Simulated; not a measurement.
# EuIn2As2Si2S2Hf2, r2SCAN: a self-consistent calculation at fixed positions

Program: an electronic-structure code (development build), plane waves with its own PAW datasets. The cell is a stack of two films. It was generated, and needn't be a real material.

## Input

Lengths are in Å, energies in eV and positions fractional. Keys for the starting density, mixing and convergence are left out.

```yaml
crystal:
  lattice:
    - [8.601059, -0.00256, -0.005378]
    - [-0.489081, 3.812751, 0.006717]
    - [-0.004834, 0.012959, 7.743105]
  atoms:
    - { symbol: Eu, position: [0.53792, 0.648629, 0.057829] }
    - { symbol: In, position: [0.142084, 0.004034, 0.170968] }
    - { symbol: In, position: [0.861547, 0.801912, 0.492818] }
    - { symbol: As, position: [0.285489, 0.531239, 0.391068] }
    - { symbol: As, position: [0.735955, 0.257601, 0.258954] }
    - { symbol: Si, position: [0.59636, 0.689902, 0.681356] }
    - { symbol: Si, position: [0.57628, 0.213833, 0.858601] }
    - { symbol: S, position: [0.199127, 0.695595, 0.864255] }
    - { symbol: S, position: [0.985043, 0.207769, 0.662988] }
    - { symbol: Hf, position: [0.849926, 0.692378, 0.855353] }
    - { symbol: Hf, position: [0.306144, 0.189664, 0.666041] }
kpoints:
  mp_grid: { grid: [2, 5, 3], shift: [0.0, 0.0, 0.5] }
magnetization:
  spin_polarized: false
scf:
  occupations: { method: fermi_dirac }
  lower_state_search: standard
hamiltonian:
  pseudopotentials: { kind: paw }
  xc: r2scan
basis:
  ecutwfc: 500
```

## Result

- Free energy: -64283.3249 eV per cell, -5843.9386 eV per atom (its zero depends on the PAW datasets)
- Energy extrapolated to zero smearing: -64283.2086 eV per cell
- Valence electrons: 145
- k-points at the start of the run: 16
- Spin: not polarised

Electrons near each atom are the smooth valence density's integral over a sphere (radii in Å: Eu 1.40, In 1.40, As 1.40, Si 1.40, S 1.32, Hf 1.40). The spheres may overlap, only waves up to 11 Å⁻¹ are summed, and the values aren't ionic charges.

| Atom | Electrons |
|---|---|
| Eu 1 | 15.03 |
| In 2 | 11.34 |
| In 3 | 11.66 |
| As 4 | 14.11 |
| As 5 | 13.94 |
| Si 6 | 3.56 |
| Si 7 | 3.96 |
| S 8 | 5.42 |
| S 9 | 5.59 |
| Hf 10 | 23.92 |
| Hf 11 | 23.88 |

Long-wave Fourier components of the smooth valence density, as its integral over the cell times exp(-iG·r), in electrons:

| h k l | d, Å | Re | Im |
|---|---|---|---|
| 1 0 0 | 8.531 | 2.79 | -0.42 |
| 0 0 1 | 7.743 | 0.62 | 14.8 |
| 1 0 -1 | 5.736 | -7.76 | 12.8 |
| 1 0 1 | 5.731 | -0.52 | 25.5 |
| 2 0 0 | 4.265 | -35.2 | 25.1 |
| 0 0 2 | 3.872 | -15.0 | 1.23 |
| 0 1 0 | 3.813 | -7.26 | 8.17 |
| 2 0 -1 | 3.737 | 49.2 | -19.0 |
| 2 0 1 | 3.735 | -10.8 | -18.3 |
| 1 -1 0 | 3.659 | 34.1 | -19.0 |
| 1 0 -2 | 3.526 | 17.0 | -11.1 |
| 1 0 2 | 3.524 | -27.2 | 17.9 |
| 0 1 1 | 3.425 | -9.52 | 23.1 |
| 0 1 -1 | 3.416 | 0.51 | 18.1 |

This state isn't known to be the ground state.
